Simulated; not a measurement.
# Mg4La2B, r2SCAN: a self-consistent calculation at fixed positions

Program: an electronic-structure code (development build), plane waves with its own PAW datasets. The cell is a crystal's, with a point defect. It was generated, and needn't be a real material.

## Input

Lengths are in Å, energies in eV and positions fractional. Keys for the starting density, mixing and convergence are left out.

```yaml
crystal:
  lattice:
    - [0.035016, 4.446131, 4.457175]
    - [4.43733, 0.023575, 4.468615]
    - [4.450395, 4.470636, 0.010511]
  atoms:
    - { symbol: Mg, position: [0.633037, 0.621787, 0.635797] }
    - { symbol: Mg, position: [0.093448, 0.629663, 0.639496] }
    - { symbol: Mg, position: [0.62972, 0.626311, 0.104795] }
    - { symbol: Mg, position: [0.614665, 0.112934, 0.63593] }
    - { symbol: La, position: [0.995252, 0.00508, 0.003711] }
    - { symbol: La, position: [0.223281, 0.233362, 0.259171] }
    - { symbol: B, position: [0.291033, 0.823876, 0.634849] }
kpoints:
  mp_grid: { grid: [4, 4, 4], shift: [0.0, 0.5, 0.5] }
magnetization:
  spin_polarized: false
scf:
  occupations: { method: fermi_dirac }
  lower_state_search: "off"
hamiltonian:
  pseudopotentials: { kind: paw }
  xc: r2scan
basis:
  ecutwfc: 500
```

## Result

- Free energy: -20389.8839 eV per cell, -2912.8406 eV per atom (its zero depends on the PAW datasets)
- Energy extrapolated to zero smearing: -20389.8012 eV per cell
- Valence electrons: 65
- k-points at the start of the run: 32
- Spin: not polarised

Electrons near each atom are the smooth valence density's integral over a sphere (radii in Å: Mg 1.40, La 1.40, B 1.15). The spheres may overlap, only waves up to 11 Å⁻¹ are summed, and the values aren't ionic charges.

| Atom | Electrons |
|---|---|
| Mg 1 | 9.30 |
| Mg 2 | 9.08 |
| Mg 3 | 8.87 |
| Mg 4 | 8.86 |
| La 5 | 8.23 |
| La 6 | 8.22 |
| B 7 | 2.81 |

Long-wave Fourier components of the smooth valence density, as its integral over the cell times exp(-iG·r), in electrons:

| h k l | d, Å | Re | Im |
|---|---|---|---|
| 1 1 1 | 5.157 | -4.29 | -4.66 |
| 0 0 1 | 5.141 | -4.68 | 8.67 |
| 0 1 0 | 5.121 | -2.31 | 7.36 |
| 1 0 0 | 5.103 | -2.96 | 4.06 |
| 1 1 0 | 4.458 | -1.15 | -3.58 |
| 1 0 1 | 4.446 | -0.61 | 0.37 |
| 0 1 1 | 4.426 | -4.67 | -1.20 |
| 1 1 2 | 3.154 | 7.46 | -1.02 |
| 1 2 1 | 3.149 | 6.91 | 2.35 |
| 0 1 -1 | 3.148 | 9.18 | 0.16 |
| 2 1 1 | 3.148 | 10.1 | 1.65 |
| 1 0 -1 | 3.133 | 7.70 | 2.61 |
| 1 -1 0 | 3.120 | 7.00 | -2.05 |
| 2 2 1 | 2.692 | 16.2 | -9.99 |

This state isn't known to be the ground state.
